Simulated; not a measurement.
# W4Te8, r2SCAN: a self-consistent calculation at fixed positions

Program: an electronic-structure code (development build), plane waves with its own PAW datasets. The cell matches entry 2310355 of the Crystallography Open Database, at 1.010 times its volume per atom.

## Input

Lengths are in Å, energies in eV and positions fractional. Keys for the starting density, mixing and convergence are left out.

```yaml
crystal:
  lattice:
    - [6.302179, 0.0, 0.0]
    - [0.0, 3.50723, 0.0]
    - [0.0, 0.0, 14.115195]
  atoms:
    - { symbol: W, position: [0.5414, 0.0, 0.9851] }
    - { symbol: W, position: [0.4586, 0.5, 0.4851] }
    - { symbol: W, position: [0.9005, 0.5, 0.0] }
    - { symbol: W, position: [0.0995, 0.0, 0.5] }
    - { symbol: Te, position: [0.2941, 0.5, 0.0965] }
    - { symbol: Te, position: [0.7059, 0.0, 0.5965] }
    - { symbol: Te, position: [0.3559, 0.0, 0.3449] }
    - { symbol: Te, position: [0.6441, 0.5, 0.8449] }
    - { symbol: Te, position: [0.8517, 0.5, 0.3893] }
    - { symbol: Te, position: [0.1483, 0.0, 0.8893] }
    - { symbol: Te, position: [0.8002, 0.0, 0.14] }
    - { symbol: Te, position: [0.1998, 0.5, 0.64] }
kpoints:
  mp_grid: { grid: [3, 5, 2], shift: [0.0, 0.5, 0.5] }
magnetization:
  spin_polarized: false
scf:
  occupations: { method: fermi_dirac, width: 0.0199 }
  lower_state_search: "off"
hamiltonian:
  pseudopotentials: { kind: paw }
  xc: r2scan
basis:
  ecutwfc: 500
```

## Result

- Free energy: -97549.0634 eV per cell, -8129.0886 eV per atom (its zero depends on the PAW datasets)
- Energy extrapolated to zero smearing: -97549.0632 eV per cell
- Valence electrons: 184
- k-points at the start of the run: 6
- Spin: not polarised

Electrons near each atom are the smooth valence density's integral over a sphere (radii in Å: W 1.40, Te 1.40). The spheres may overlap, only waves up to 11 Å⁻¹ are summed, and the values aren't ionic charges.

| Atom | Electrons |
|---|---|
| W 1 | 12.44 |
| W 2 | 12.44 |
| W 3 | 12.45 |
| W 4 | 12.45 |
| Te 5 | 14.18 |
| Te 6 | 14.18 |
| Te 7 | 14.23 |
| Te 8 | 14.23 |
| Te 9 | 14.18 |
| Te 10 | 14.18 |
| Te 11 | 14.23 |
| Te 12 | 14.23 |

Long-wave Fourier components of the smooth valence density, as its integral over the cell times exp(-iG·r), in electrons:

| h k l | d, Å | Re | Im |
|---|---|---|---|
| 0 0 2 | 7.058 | 47.9 | 4.41 |
| 1 0 0 | 6.302 | -3.25 | 0.00 |
| 1 0 1 | 5.755 | 0.72 | 9.71 |
| 1 0 -1 | 5.755 | -0.72 | 9.71 |
| 1 0 2 | 4.701 | 1.57 | -4.62 |
| 1 0 -2 | 4.701 | 1.57 | 4.62 |
| 1 0 3 | 3.770 | -0.10 | -6.25 |
| 1 0 -3 | 3.770 | 0.10 | -6.25 |
| 0 0 4 | 3.529 | -38.0 | -6.96 |
| 0 1 1 | 3.404 | 0.37 | -6.39 |
| 0 1 -1 | 3.404 | 0.37 | 6.39 |
| 2 0 0 | 3.151 | -24.5 | 0.00 |
| 1 0 4 | 3.079 | -4.94 | 12.3 |
| 1 0 -4 | 3.079 | -4.94 | -12.3 |

This state isn't known to be the ground state.
